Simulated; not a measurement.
# SSe3MnIn2, PBEsol with spin-orbit coupling: a self-consistent calculation at fixed positions

Program: an electronic-structure code (development build), plane waves with its own PAW datasets. The cell is a crystal's, with a point defect. It was generated, and needn't be a real material.

## Input

Lengths are in Å, energies in eV and positions fractional. Keys for the starting density, mixing and convergence are left out.

```yaml
crystal:
  lattice:
    - [0.022709, 5.664942, -0.058119]
    - [5.824826, 0.022709, -0.051915]
    - [2.972975, 2.898913, -5.379231]
  atoms:
    - { symbol: S, position: [0.358204, 0.354656, 0.78626] }
    - { symbol: Se, position: [0.618207, 0.123272, 0.263909] }
    - { symbol: Se, position: [0.872083, 0.877406, 0.771731] }
    - { symbol: Se, position: [0.086953, 0.603228, 0.257556] }
    - { symbol: Mn, position: [0.280178, 0.768229, 0.446484] }
    - { symbol: In, position: [0.755658, 0.263216, 0.49833] }
    - { symbol: In, position: [0.9986, 0.004943, 0.006951] }
kpoints:
  mp_grid: { grid: [4, 4, 4], shift: [0.5, 0.0, 0.5] }
magnetization:
  noncollinear: true
  spin_orbit: true
scf:
  occupations: { method: gaussian, width: 0.0634 }
hamiltonian:
  pseudopotentials: { kind: paw_fr }
  xc: pbesol
total_charge: -2
basis:
  ecutwfc: 420
```

## Result

- Free energy: -32061.9202 eV per cell, -4580.2743 eV per atom (its zero depends on the PAW datasets)
- Energy extrapolated to zero smearing: -32061.9106 eV per cell
- Valence electrons: 97
- k-points at the start of the run: 32
- Spin: spinor wavefunctions, with every site's spin moment under 0.01 μB

Electrons near each atom are the smooth valence density's integral over a sphere (radii in Å: S 1.32, Se 1.40, Mn 1.40, In 1.40). The spheres may overlap, only waves up to 11 Å⁻¹ are summed, and the values aren't ionic charges.

| Atom | Electrons |
|---|---|
| S 1 | 5.47 |
| Se 2 | 15.41 |
| Se 3 | 15.28 |
| Se 4 | 15.63 |
| Mn 5 | 14.51 |
| In 6 | 12.11 |
| In 7 | 12.04 |

Long-wave Fourier components of the smooth valence density, as its integral over the cell times exp(-iG·r), in electrons:

| h k l | d, Å | Re | Im |
|---|---|---|---|
| 0 0 1 | 5.323 | -11.4 | -14.4 |
| 0 1 1 | 5.149 | 7.07 | 6.03 |
| 0 1 0 | 5.071 | 17.0 | 7.03 |
| 1 0 1 | 5.043 | 4.85 | 7.35 |
| 1 0 0 | 4.958 | 16.4 | 6.12 |
| 1 1 1 | 4.076 | -3.82 | 5.41 |
| 1 -1 0 | 4.045 | -20.9 | -0.52 |
| 1 1 2 | 3.280 | 24.4 | -34.3 |
| 1 -1 1 | 3.224 | 28.4 | 40.3 |
| 1 -1 -1 | 3.217 | 31.5 | -40.1 |
| 1 1 0 | 3.194 | 20.6 | 31.7 |
| 0 1 2 | 3.055 | -4.11 | -2.11 |
| 1 0 2 | 3.035 | 3.28 | -8.87 |
| 0 1 -1 | 3.006 | 10.5 | -8.06 |

A later search on this cell and these settings reached a state 197 meV per atom lower, so the state above isn't the ground state.
